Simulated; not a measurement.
# Pr4Br8, PBE: a self-consistent calculation at fixed positions

Program: an electronic-structure code (development build), plane waves with its own PAW datasets. The cell is a known structure type with other elements put in, at an estimated volume. It was generated, and needn't be a real material.

## Input

Lengths are in Å, energies in eV and positions fractional. Keys for the starting density, mixing and convergence are left out.

```yaml
crystal:
  lattice:
    - [0.0, 7.06393315, 0.0]
    - [-2.03918444, 3.53196657, 13.83071513]
    - [2.03918444, 3.53196657, 13.83071513]
  atoms:
    - { symbol: Pr, position: [0.375, 0.625, 0.625] }
    - { symbol: Pr, position: [0.875, 0.125, 0.125] }
    - { symbol: Pr, position: [0.125, 0.875, 0.875] }
    - { symbol: Pr, position: [0.625, 0.375, 0.375] }
    - { symbol: Br, position: [0.138, 0.1954, 0.1953] }
    - { symbol: Br, position: [0.638, 0.6954, 0.6953] }
    - { symbol: Br, position: [0.2213, 0.4454, 0.4453] }
    - { symbol: Br, position: [0.7213, 0.9454, 0.9453] }
    - { symbol: Br, position: [0.2787, 0.0547, 0.0546] }
    - { symbol: Br, position: [0.7787, 0.5547, 0.5546] }
    - { symbol: Br, position: [0.36205, 0.30465, 0.30465] }
    - { symbol: Br, position: [0.86205, 0.80465, 0.80465] }
kpoints:
  mp_grid: { grid: [3, 5, 5], shift: [0.5, 0.5, 0.5] }
magnetization:
  spin_polarized: true
scf:
  occupations: { method: fermi_dirac }
hamiltonian:
  pseudopotentials: { kind: paw }
  xc: pbe
basis:
  ecutwfc: 420
```

## Result

- Free energy: -50025.3243 eV per cell, -4168.7770 eV per atom (its zero depends on the PAW datasets)
- Energy extrapolated to zero smearing: -50025.0299 eV per cell
- Valence electrons: 108
- k-points at the start of the run: 38 (the crystal's symmetry wasn't imposed)
- Spin: collinear
- Total spin moment of the cell: about 12.0 μB

Electrons near each atom are the smooth valence density's integral over a sphere (radii in Å: Pr 1.40, Br 1.40). The spheres may overlap, only waves up to 11 Å⁻¹ are summed, and the values aren't ionic charges. The spin moments are the program's own, from other spheres that don't overlap.

| Atom | Electrons | Spin moment, μB |
|---|---|---|
| Pr 1 | 10.42 | 2.52 |
| Pr 2 | 10.42 | 2.52 |
| Pr 3 | 10.42 | 2.52 |
| Pr 4 | 10.42 | 2.52 |
| Br 5 | 6.09 | -0.01 |
| Br 6 | 6.09 | -0.01 |
| Br 7 | 6.09 | -0.01 |
| Br 8 | 6.09 | -0.01 |
| Br 9 | 6.09 | -0.01 |
| Br 10 | 6.09 | -0.01 |
| Br 11 | 6.09 | -0.01 |
| Br 12 | 6.09 | -0.01 |

Long-wave Fourier components of the smooth valence density, as its integral over the cell times exp(-iG·r), in electrons:

| h k l | d, Å | Re | Im |
|---|---|---|---|
| 0 2 2 | 6.915 | -33.4 | 0.00 |
| 1 0 1 | 3.532 | 12.7 | 0.00 |
| 1 1 0 | 3.532 | 12.7 | 0.01 |
| 2 1 1 | 3.532 | 12.7 | 0.00 |
| 0 4 4 | 3.458 | 0.47 | 0.00 |
| 1 0 -1 | 3.422 | 15.7 | -0.01 |
| 1 -1 0 | 3.422 | 15.7 | 0.00 |
| 1 1 2 | 3.422 | -15.7 | 0.00 |
| 1 2 1 | 3.422 | -15.7 | 0.00 |
| 2 0 0 | 3.422 | -15.7 | 0.00 |
| 2 2 2 | 3.422 | 15.7 | 0.00 |
| 1 -1 -2 | 3.146 | -26.5 | 0.00 |
| 1 -2 -1 | 3.146 | -26.5 | 0.01 |
| 1 2 3 | 3.146 | -26.5 | -0.01 |

This state isn't known to be the ground state. An open f shell has many self-consistent states, and a run often ends in a higher one.
